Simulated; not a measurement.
# F6NaBiCs2, PBE: a self-consistent calculation at fixed positions

Program: an electronic-structure code (development build), plane waves with its own PAW datasets. The cell is strained, with displaced atoms. It was generated, and needn't be a real material.

## Input

Lengths are in Å, energies in eV and positions fractional. Keys for the starting density, mixing and convergence are left out.

```yaml
crystal:
  lattice:
    - [-0.072101, 4.556453, 4.632099]
    - [4.595873, -0.067468, 4.627465]
    - [4.590124, 4.54607, -0.061719]
  atoms:
    - { symbol: F, position: [0.765829, 0.235111, 0.206464] }
    - { symbol: F, position: [0.265268, 0.752122, 0.226168] }
    - { symbol: F, position: [0.250481, 0.79382, 0.744119] }
    - { symbol: F, position: [0.717945, 0.247457, 0.771262] }
    - { symbol: F, position: [0.256248, 0.254566, 0.733142] }
    - { symbol: F, position: [0.772589, 0.792378, 0.259631] }
    - { symbol: Na, position: [0.493088, 0.50961, 0.445907] }
    - { symbol: Bi, position: [0.964773, 0.044426, 0.027158] }
    - { symbol: Cs, position: [0.203206, 0.255412, 0.257316] }
    - { symbol: Cs, position: [0.733305, 0.762052, 0.769956] }
kpoints:
  mp_grid: { grid: [4, 4, 4], shift: [0.0, 0.5, 0.0] }
magnetization:
  spin_polarized: false
scf:
  occupations: { method: fermi_dirac }
  lower_state_search: "off"
hamiltonian:
  pseudopotentials: { kind: paw }
  xc: pbe
basis:
  ecutwfc: 420
```

## Result

- Free energy: -30080.9217 eV per cell, -3008.0922 eV per atom (its zero depends on the PAW datasets)
- Energy extrapolated to zero smearing: -30080.9217 eV per cell
- Valence electrons: 84
- k-points at the start of the run: 32
- Spin: not polarised

Electrons near each atom are the smooth valence density's integral over a sphere (radii in Å: F 0.96, Na 1.40, Bi 1.40, Cs 1.40). The spheres may overlap, only waves up to 11 Å⁻¹ are summed, and the values aren't ionic charges.

| Atom | Electrons |
|---|---|
| F 1 | 6.97 |
| F 2 | 6.70 |
| F 3 | 6.66 |
| F 4 | 6.67 |
| F 5 | 6.68 |
| F 6 | 6.72 |
| Na 7 | 8.38 |
| Bi 8 | 13.48 |
| Cs 9 | 6.69 |
| Cs 10 | 6.69 |

Long-wave Fourier components of the smooth valence density, as its integral over the cell times exp(-iG·r), in electrons:

| h k l | d, Å | Re | Im |
|---|---|---|---|
| 1 0 0 | 5.373 | 3.94 | 1.87 |
| 0 1 0 | 5.367 | 7.75 | -3.01 |
| 0 0 1 | 5.356 | 6.80 | -4.01 |
| 1 1 1 | 5.263 | 8.21 | -5.72 |
| 1 1 0 | 4.660 | 20.8 | -0.48 |
| 0 1 1 | 4.628 | 19.5 | -3.24 |
| 1 0 1 | 4.584 | 19.8 | 1.84 |
| 1 0 -1 | 3.308 | 9.87 | 7.36 |
| 0 1 -1 | 3.289 | 10.3 | -4.20 |
| 1 -1 0 | 3.285 | 10.0 | 6.17 |
| 1 2 1 | 3.260 | 12.0 | 3.14 |
| 2 1 1 | 3.248 | 10.9 | 5.68 |
| 1 1 2 | 3.230 | 8.63 | -3.84 |
| 1 1 -1 | 2.821 | 3.80 | 3.56 |

This state isn't known to be the ground state.
